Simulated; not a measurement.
# Th2Sb2, PBE: a self-consistent calculation at fixed positions

Program: an electronic-structure code (development build), plane waves with its own PAW datasets. The cell is a known structure type with other elements put in, at an estimated volume. It was generated, and needn't be a real material.

## Input

Lengths are in Å, energies in eV and positions fractional. Keys for the starting density, mixing and convergence are left out.

```yaml
crystal:
  lattice:
    - [5.229311, 0.0, 0.0]
    - [0.0, 5.229311, 0.0]
    - [0.0, 0.0, 4.38767]
  atoms:
    - { symbol: Th, position: [0.0, 0.5, 0.5] }
    - { symbol: Th, position: [0.5, 0.0, 0.5] }
    - { symbol: Sb, position: [0.0, 0.0, 0.0] }
    - { symbol: Sb, position: [0.5, 0.5, 0.0] }
kpoints:
  mp_grid: { grid: [4, 4, 4], shift: [0.0, 0.0, 0.5] }
magnetization:
  spin_polarized: false
scf:
  occupations: { method: fermi_dirac }
  lower_state_search: "off"
hamiltonian:
  pseudopotentials: { kind: paw }
  xc: pbe
basis:
  ecutwfc: 420
```

## Result

- Free energy: -39439.1393 eV per cell, -9859.7848 eV per atom (its zero depends on the PAW datasets)
- Energy extrapolated to zero smearing: -39439.0738 eV per cell
- Valence electrons: 54
- k-points at the start of the run: 12
- Spin: not polarised

Electrons near each atom are the smooth valence density's integral over a sphere (radii in Å: Th 1.40, Sb 1.40). The spheres may overlap, only waves up to 11 Å⁻¹ are summed, and the values aren't ionic charges.

| Atom | Electrons |
|---|---|
| Th 1 | 8.51 |
| Th 2 | 8.51 |
| Sb 3 | 13.18 |
| Sb 4 | 13.18 |

Long-wave Fourier components of the smooth valence density, as its integral over the cell times exp(-iG·r), in electrons:

| h k l | d, Å | Re | Im |
|---|---|---|---|
| 0 0 1 | 4.388 | 9.35 | 0.00 |
| 1 1 0 | 3.698 | 10.0 | 0.00 |
| 1 -1 0 | 3.698 | 10.0 | 0.00 |
| 1 1 1 | 2.828 | 23.5 | 0.00 |
| 1 1 -1 | 2.828 | 23.5 | 0.00 |
| 1 -1 1 | 2.828 | 23.5 | 0.00 |
| 1 -1 -1 | 2.828 | 23.5 | 0.00 |
| 0 2 0 | 2.615 | 21.0 | 0.00 |
| 2 0 0 | 2.615 | 21.0 | 0.00 |
| 0 2 1 | 2.246 | 9.89 | 0.00 |
| 0 2 -1 | 2.246 | 9.89 | 0.00 |
| 2 0 1 | 2.246 | 9.89 | 0.00 |
| 2 0 -1 | 2.246 | 9.89 | 0.00 |
| 0 0 2 | 2.194 | 16.2 | 0.00 |

This state isn't known to be the ground state.
